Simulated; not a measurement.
# Rh6CaAs4, PBEsol with spin-orbit coupling: a self-consistent calculation at fixed positions

Program: an electronic-structure code (development build), plane waves with its own PAW datasets. The cell is a crystal's, with a point defect. It was generated, and needn't be a real material.

## Input

Lengths are in Å, energies in eV and positions fractional. Keys for the starting density, mixing and convergence are left out.

```yaml
crystal:
  lattice:
    - [7.389479, 0.030796, 0.100711]
    - [-3.668069, 6.377714, -0.006303]
    - [0.052516, 0.026525, 3.83067]
  atoms:
    - { symbol: Rh, position: [0.551608, 0.479933, 0.991077] }
    - { symbol: Rh, position: [0.909233, 0.491179, 0.94571] }
    - { symbol: Rh, position: [0.529038, 0.041143, 0.057039] }
    - { symbol: Ca, position: [0.989812, 0.007967, 0.994712] }
    - { symbol: As, position: [0.825543, 0.158474, 0.483274] }
    - { symbol: As, position: [0.350411, 0.184192, 0.523506] }
    - { symbol: As, position: [0.825361, 0.611447, 0.512472] }
    - { symbol: As, position: [0.317861, 0.631298, 0.00565] }
    - { symbol: Rh, position: [0.209093, 0.795775, 0.51738] }
    - { symbol: Rh, position: [0.596652, 0.7861, 0.495634] }
    - { symbol: Rh, position: [0.199674, 0.403038, 0.538853] }
kpoints:
  mp_grid: { grid: [3, 3, 5], shift: [0.0, 0.0, 0.0] }
magnetization:
  noncollinear: true
  spin_orbit: true
scf:
  occupations: { method: methfessel_paxton, width: 0.1836 }
hamiltonian:
  pseudopotentials: { kind: paw_fr }
  xc: pbesol
basis:
  ecutwfc: 420
```

## Result

- Free energy: -59094.2282 eV per cell, -5372.2026 eV per atom (its zero depends on the PAW datasets)
- Energy extrapolated to zero smearing: -59094.2286 eV per cell
- Valence electrons: 172
- k-points at the start of the run: 23
- Spin: spinor wavefunctions, with every site's spin moment under 0.01 μB

Electrons near each atom are the smooth valence density's integral over a sphere (radii in Å: Rh 1.40, Ca 1.40, As 1.40). The spheres may overlap, only waves up to 11 Å⁻¹ are summed, and the values aren't ionic charges.

| Atom | Electrons |
|---|---|
| Rh 1 | 16.34 |
| Rh 2 | 16.55 |
| Rh 3 | 16.13 |
| Ca 4 | 8.59 |
| As 5 | 14.28 |
| As 6 | 14.22 |
| As 7 | 14.71 |
| As 8 | 14.58 |
| Rh 9 | 16.37 |
| Rh 10 | 16.38 |
| Rh 11 | 16.57 |

Long-wave Fourier components of the smooth valence density, as its integral over the cell times exp(-iG·r), in electrons:

| h k l | d, Å | Re | Im |
|---|---|---|---|
| 1 0 0 | 6.419 | -13.3 | -3.25 |
| 0 1 0 | 6.393 | -18.5 | 8.56 |
| 1 -1 0 | 6.374 | -11.4 | 5.80 |
| 0 0 1 | 3.829 | -17.2 | 5.86 |
| 1 1 0 | 3.704 | -8.78 | -2.81 |
| 2 -1 0 | 3.694 | -3.06 | -2.77 |
| 1 -2 0 | 3.679 | -9.70 | 12.9 |
| 1 0 1 | 3.334 | -7.55 | 14.6 |
| 1 -1 1 | 3.307 | -4.45 | -3.22 |
| 0 1 1 | 3.305 | -11.4 | -12.1 |
| 0 1 -1 | 3.265 | -11.8 | 9.16 |
| 1 -1 -1 | 3.259 | -11.6 | -8.59 |
| 1 0 -1 | 3.245 | -14.7 | -0.42 |
| 2 0 0 | 3.209 | -7.17 | 12.0 |

This state isn't known to be the ground state.
